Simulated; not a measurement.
# K4Cu4O4, PBE +U: a self-consistent calculation at fixed positions

Program: an electronic-structure code (development build), plane waves with its own PAW datasets. The cell matches entry 1535585 of the Crystallography Open Database, at 1.026 times its volume per atom.

## Input

Lengths are in Å, energies in eV and positions fractional. Keys for the starting density, mixing and convergence are left out.

```yaml
crystal:
  lattice:
    - [-4.71514983, 4.71514983, 2.7433599]
    - [4.71514983, -4.71514983, 2.7433599]
    - [4.71514983, 4.71514983, -2.7433599]
  atoms:
    - { symbol: K, position: [0.7484, 0.9354, 0.187] }
    - { symbol: K, position: [0.0646, 0.2516, 0.813] }
    - { symbol: K, position: [0.7484, 0.5614, 0.813] }
    - { symbol: K, position: [0.4386, 0.2516, 0.187] }
    - { symbol: Cu, position: [0.1103, 0.6103, 0.2206] }
    - { symbol: Cu, position: [0.3897, 0.6103, 0.5] }
    - { symbol: Cu, position: [0.3897, 0.8897, 0.7794] }
    - { symbol: Cu, position: [0.1103, 0.8897, 0.5] }
    - { symbol: O, position: [0.2258, 0.0038, 0.778] }
    - { symbol: O, position: [0.9962, 0.7742, 0.222] }
    - { symbol: O, position: [0.2258, 0.4478, 0.222] }
    - { symbol: O, position: [0.5522, 0.7742, 0.778] }
kpoints:
  mp_grid: { grid: [4, 4, 3], shift: [0.0, 0.0, 0.0] }
magnetization:
  spin_polarized: true
scf:
  occupations: { method: fermi_dirac }
hamiltonian:
  pseudopotentials: { kind: paw }
  xc: pbe
  hubbard:
    projectors: all-electron-ortho-atomic
    sites: [{ species: Cu, l: d, u_eff: 5.04 }]
basis:
  ecutwfc: 420
```

## Result

- Free energy: -34920.7387 eV per cell, -2910.0616 eV per atom (its zero depends on the PAW datasets)
- Energy extrapolated to zero smearing: -34920.7387 eV per cell
- Valence electrons: 136
- k-points at the start of the run: 17
- Spin: collinear, with every site's spin moment under 0.01 μB

Electrons near each atom are the smooth valence density's integral over a sphere (radii in Å: K 1.40, Cu 1.40, O 0.95). The spheres may overlap, only waves up to 11 Å⁻¹ are summed, and the values aren't ionic charges.

| Atom | Electrons |
|---|---|
| K 1 | 7.85 |
| K 2 | 7.85 |
| K 3 | 7.85 |
| K 4 | 7.85 |
| Cu 5 | 19.05 |
| Cu 6 | 19.05 |
| Cu 7 | 19.05 |
| Cu 8 | 19.05 |
| O 9 | 5.63 |
| O 10 | 5.63 |
| O 11 | 5.63 |
| O 12 | 5.63 |

Long-wave Fourier components of the smooth valence density, as its integral over the cell times exp(-iG·r), in electrons:

| h k l | d, Å | Re | Im |
|---|---|---|---|
| 0 0 1 | 6.668 | -13.1 | 0.00 |
| 1 -1 0 | 6.668 | -13.1 | 0.00 |
| 0 1 0 | 4.742 | 1.79 | 43.8 |
| 0 1 -1 | 4.742 | 1.79 | -43.8 |
| 1 0 0 | 4.742 | 1.79 | -43.8 |
| 1 0 -1 | 4.742 | 1.79 | 43.8 |
| 1 -1 1 | 4.715 | -7.71 | 0.00 |
| 1 -1 -1 | 4.715 | -7.71 | 0.00 |
| 2 -1 0 | 3.344 | -1.07 | -5.68 |
| 0 1 1 | 3.344 | -1.07 | 5.68 |
| 0 1 -2 | 3.344 | -1.07 | -5.68 |
| 1 0 1 | 3.344 | -1.07 | -5.68 |
| 1 0 -2 | 3.344 | -1.07 | 5.68 |
| 1 -2 0 | 3.344 | -1.07 | -5.68 |

This state isn't known to be the ground state.
